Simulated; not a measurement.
# Sn2Ag2Sr, r2SCAN: a self-consistent calculation at fixed positions

Program: an electronic-structure code (development build), plane waves with its own PAW datasets. The cell is a known structure type with other elements put in, at an estimated volume. It was generated, and needn't be a real material.

## Input

Lengths are in Å, energies in eV and positions fractional. Keys for the starting density, mixing and convergence are left out.

```yaml
crystal:
  lattice:
    - [0.0, 4.773951, 0.0]
    - [4.773951, 0.0, 0.0]
    - [2.386975, 2.386975, -5.571347]
  atoms:
    - { symbol: Sn, position: [0.38, 0.38, 0.24] }
    - { symbol: Sn, position: [0.62, 0.62, 0.76] }
    - { symbol: Ag, position: [0.75, 0.25, 0.5] }
    - { symbol: Ag, position: [0.25, 0.75, 0.5] }
    - { symbol: Sr, position: [0.0, 0.0, 0.0] }
kpoints:
  mp_grid: { grid: [4, 4, 3], shift: [0.0, 0.0, 0.0] }
magnetization:
  spin_polarized: false
scf:
  occupations: { method: fermi_dirac }
  lower_state_search: "off"
hamiltonian:
  pseudopotentials: { kind: paw }
  xc: r2scan
basis:
  ecutwfc: 500
```

## Result

- Free energy: -30842.1081 eV per cell, -6168.4216 eV per atom (its zero depends on the PAW datasets)
- Energy extrapolated to zero smearing: -30842.0858 eV per cell
- Valence electrons: 76
- k-points at the start of the run: 17
- Spin: not polarised

Electrons near each atom are the smooth valence density's integral over a sphere (radii in Å: Sn 1.40, Ag 1.40, Sr 1.40). The spheres may overlap, only waves up to 11 Å⁻¹ are summed, and the values aren't ionic charges.

| Atom | Electrons |
|---|---|
| Sn 1 | 12.38 |
| Sn 2 | 12.38 |
| Ag 3 | 18.11 |
| Ag 4 | 18.11 |
| Sr 5 | 7.98 |

Long-wave Fourier components of the smooth valence density, as its integral over the cell times exp(-iG·r), in electrons:

| h k l | d, Å | Re | Im |
|---|---|---|---|
| 0 0 1 | 5.571 | -24.4 | 0.00 |
| 0 1 0 | 4.388 | -8.92 | 0.00 |
| 1 0 0 | 4.388 | -8.92 | 0.00 |
| 0 1 1 | 4.388 | -8.93 | 0.00 |
| 1 0 1 | 4.388 | -8.93 | 0.00 |
| 1 1 1 | 3.376 | -4.23 | 0.00 |
| 1 -1 0 | 3.376 | -4.24 | 0.00 |
| 0 1 2 | 2.932 | 14.6 | 0.00 |
| 0 1 -1 | 2.932 | 14.6 | 0.00 |
| 1 0 2 | 2.932 | 14.6 | 0.00 |
| 1 0 -1 | 2.932 | 14.6 | 0.00 |
| 1 1 0 | 2.887 | 29.9 | 0.00 |
| 1 1 2 | 2.887 | 29.9 | 0.00 |
| 1 -1 1 | 2.887 | 29.9 | 0.00 |

This state isn't known to be the ground state.
